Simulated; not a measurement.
# Mo2O8Cl2Fe2, PBE: a self-consistent calculation at fixed positions

Program: an electronic-structure code (development build), plane waves with its own PAW datasets. The cell is disordered. It was generated, and needn't be a real material.

## Input

Lengths are in Å, energies in eV and positions fractional. Keys for the starting density, mixing and convergence are left out.

```yaml
crystal:
  lattice:
    - [5.80798, 1.106305, 0.240906]
    - [0.423149, 6.773917, 1.396628]
    - [0.527885, -0.409124, 6.006083]
  atoms:
    - { symbol: Mo, position: [0.401753, 0.821648, 0.258779] }
    - { symbol: Mo, position: [0.196692, 0.030821, 0.759405] }
    - { symbol: O, position: [0.76538, 0.558499, 0.457631] }
    - { symbol: O, position: [0.442786, 0.421089, 0.401334] }
    - { symbol: O, position: [0.061279, 0.672647, 0.552445] }
    - { symbol: O, position: [0.896034, 0.477791, 0.773494] }
    - { symbol: O, position: [0.633097, 0.496162, 0.041436] }
    - { symbol: O, position: [0.102889, 0.379371, 0.475446] }
    - { symbol: O, position: [0.956644, 0.289444, 0.07406] }
    - { symbol: O, position: [0.281385, 0.229866, 0.207753] }
    - { symbol: Cl, position: [0.132338, 0.570032, 0.079141] }
    - { symbol: Cl, position: [0.423148, 0.592033, 0.718733] }
    - { symbol: Fe, position: [0.783265, 0.103284, 0.427712] }
    - { symbol: Fe, position: [0.644842, 0.146269, 0.92773] }
kpoints:
  mp_grid: { grid: [3, 3, 3], shift: [0.5, 0.5, 0.5] }
magnetization:
  spin_polarized: false
scf:
  occupations: { method: fermi_dirac }
  lower_state_search: "off"
hamiltonian:
  pseudopotentials: { kind: paw }
  xc: pbe
basis:
  ecutwfc: 420
```

## Result

- Free energy: -25523.3979 eV per cell, -1823.0999 eV per atom (its zero depends on the PAW datasets)
- Energy extrapolated to zero smearing: -25522.9059 eV per cell
- Valence electrons: 122
- k-points at the start of the run: 14
- Spin: not polarised

Electrons near each atom are the smooth valence density's integral over a sphere (radii in Å: Mo 1.40, O 0.95, Cl 1.28, Fe 1.40). The spheres may overlap, only waves up to 11 Å⁻¹ are summed, and the values aren't ionic charges.

| Atom | Electrons |
|---|---|
| Mo 1 | 11.82 |
| Mo 2 | 11.86 |
| O 3 | 5.18 |
| O 4 | 5.21 |
| O 5 | 5.19 |
| O 6 | 5.15 |
| O 7 | 5.21 |
| O 8 | 5.16 |
| O 9 | 5.22 |
| O 10 | 5.22 |
| Cl 11 | 5.96 |
| Cl 12 | 5.93 |
| Fe 13 | 14.68 |
| Fe 14 | 14.77 |

Long-wave Fourier components of the smooth valence density, as its integral over the cell times exp(-iG·r), in electrons:

| h k l | d, Å | Re | Im |
|---|---|---|---|
| 0 1 0 | 6.663 | -1.64 | -17.6 |
| 0 0 1 | 5.964 | -3.89 | -4.63 |
| 1 0 0 | 5.709 | -2.77 | 2.60 |
| 1 1 0 | 4.960 | 10.9 | -2.86 |
| 0 1 1 | 4.723 | 3.69 | -5.66 |
| 1 0 1 | 4.304 | -9.73 | 8.26 |
| 0 1 -1 | 4.209 | 1.60 | -10.5 |
| 1 1 1 | 4.147 | -0.77 | -1.81 |
| 1 0 -1 | 3.965 | -8.12 | -7.50 |
| 1 -1 0 | 3.899 | -20.9 | 6.16 |
| 1 1 -1 | 3.549 | -2.01 | -5.09 |
| 0 2 0 | 3.331 | 10.7 | -22.3 |
| 1 -1 -1 | 3.281 | -23.3 | -7.27 |
| 1 -1 1 | 3.246 | 6.42 | -7.03 |

This state isn't known to be the ground state.
